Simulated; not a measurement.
# Mn4O8H4, a composed functional: a self-consistent calculation at fixed positions

Program: an electronic-structure code (development build), plane waves with its own PAW datasets. The cell is strained, with displaced atoms. It was generated, and needn't be a real material.

## Input

Lengths are in Å, energies in eV and positions fractional. Keys for the starting density, mixing and convergence are left out.

```yaml
crystal:
  lattice:
    - [5.48322, -0.042009, -0.037572]
    - [-0.041796, 5.438615, -0.023409]
    - [-2.297622, -0.00409, 5.060207]
  atoms:
    - { symbol: Mn, position: [0.769834, 0.014047, 0.749886] }
    - { symbol: Mn, position: [0.236013, 0.50682, 0.740425] }
    - { symbol: Mn, position: [0.235953, 0.995112, 0.24142] }
    - { symbol: Mn, position: [0.75786, 0.489355, 0.25119] }
    - { symbol: O, position: [0.869855, 0.124807, 0.118375] }
    - { symbol: O, position: [0.122748, 0.624509, 0.380139] }
    - { symbol: O, position: [0.124555, 0.871529, 0.884112] }
    - { symbol: O, position: [0.876998, 0.371491, 0.619145] }
    - { symbol: O, position: [0.376994, 0.122117, 0.627458] }
    - { symbol: O, position: [0.626825, 0.621391, 0.875463] }
    - { symbol: O, position: [0.625372, 0.880746, 0.376713] }
    - { symbol: O, position: [0.376093, 0.373167, 0.126666] }
    - { symbol: H, position: [0.273599, 0.024958, 0.722638] }
    - { symbol: H, position: [0.705609, 0.521187, 0.781315] }
    - { symbol: H, position: [0.717342, 0.97029, 0.278026] }
    - { symbol: H, position: [0.289501, 0.474592, 0.227133] }
kpoints:
  mp_grid: { grid: [4, 4, 4], shift: [0.0, 0.0, 0.0] }
magnetization:
  spin_polarized: false
scf:
  occupations: { method: fermi_dirac, width: 0.1277 }
  lower_state_search: "off"
hamiltonian:
  pseudopotentials: { kind: paw }
  xc: { exchange: { rpw86: 0.42, rpbe: 0.58 }, correlation: pbe }
basis:
  ecutwfc: 420
```

## Result

- Free energy: -20274.1663 eV per cell, -1267.1354 eV per atom (its zero depends on the PAW datasets)
- Energy extrapolated to zero smearing: -20273.5875 eV per cell
- Valence electrons: 112
- k-points at the start of the run: 36
- Spin: not polarised

Electrons near each atom are the smooth valence density's integral over a sphere (radii in Å: Mn 1.40, O 0.95, H 0.66). The spheres may overlap, only waves up to 11 Å⁻¹ are summed, and the values aren't ionic charges.

| Atom | Electrons |
|---|---|
| Mn 1 | 14.68 |
| Mn 2 | 14.68 |
| Mn 3 | 14.65 |
| Mn 4 | 14.69 |
| O 5 | 5.59 |
| O 6 | 5.60 |
| O 7 | 5.61 |
| O 8 | 5.60 |
| O 9 | 5.75 |
| O 10 | 5.83 |
| O 11 | 5.80 |
| O 12 | 5.78 |
| H 13 | 0.86 |
| H 14 | 1.04 |
| H 15 | 0.97 |
| H 16 | 0.91 |

Long-wave Fourier components of the smooth valence density, as its integral over the cell times exp(-iG·r), in electrons:

| h k l | d, Å | Re | Im |
|---|---|---|---|
| 0 1 0 | 5.438 | 0.14 | -1.28 |
| 0 0 1 | 5.044 | -0.09 | -0.05 |
| 1 0 0 | 4.976 | 3.83 | 0.25 |
| 1 0 -1 | 4.650 | -0.18 | -0.91 |
| 0 1 -1 | 3.714 | 1.06 | 0.17 |
| 1 -1 0 | 3.704 | -1.83 | -0.14 |
| 0 1 1 | 3.682 | 1.23 | 0.02 |
| 1 1 0 | 3.640 | 3.14 | 0.23 |
| 1 -1 -1 | 3.549 | 43.3 | -1.29 |
| 1 1 -1 | 3.520 | 42.7 | -1.58 |
| 1 0 1 | 2.973 | 0.04 | 0.80 |
| 1 0 -2 | 2.766 | 1.20 | 0.13 |
| 2 0 -1 | 2.732 | 1.12 | -0.46 |
| 0 2 0 | 2.719 | 40.4 | -0.62 |

This state isn't known to be the ground state.
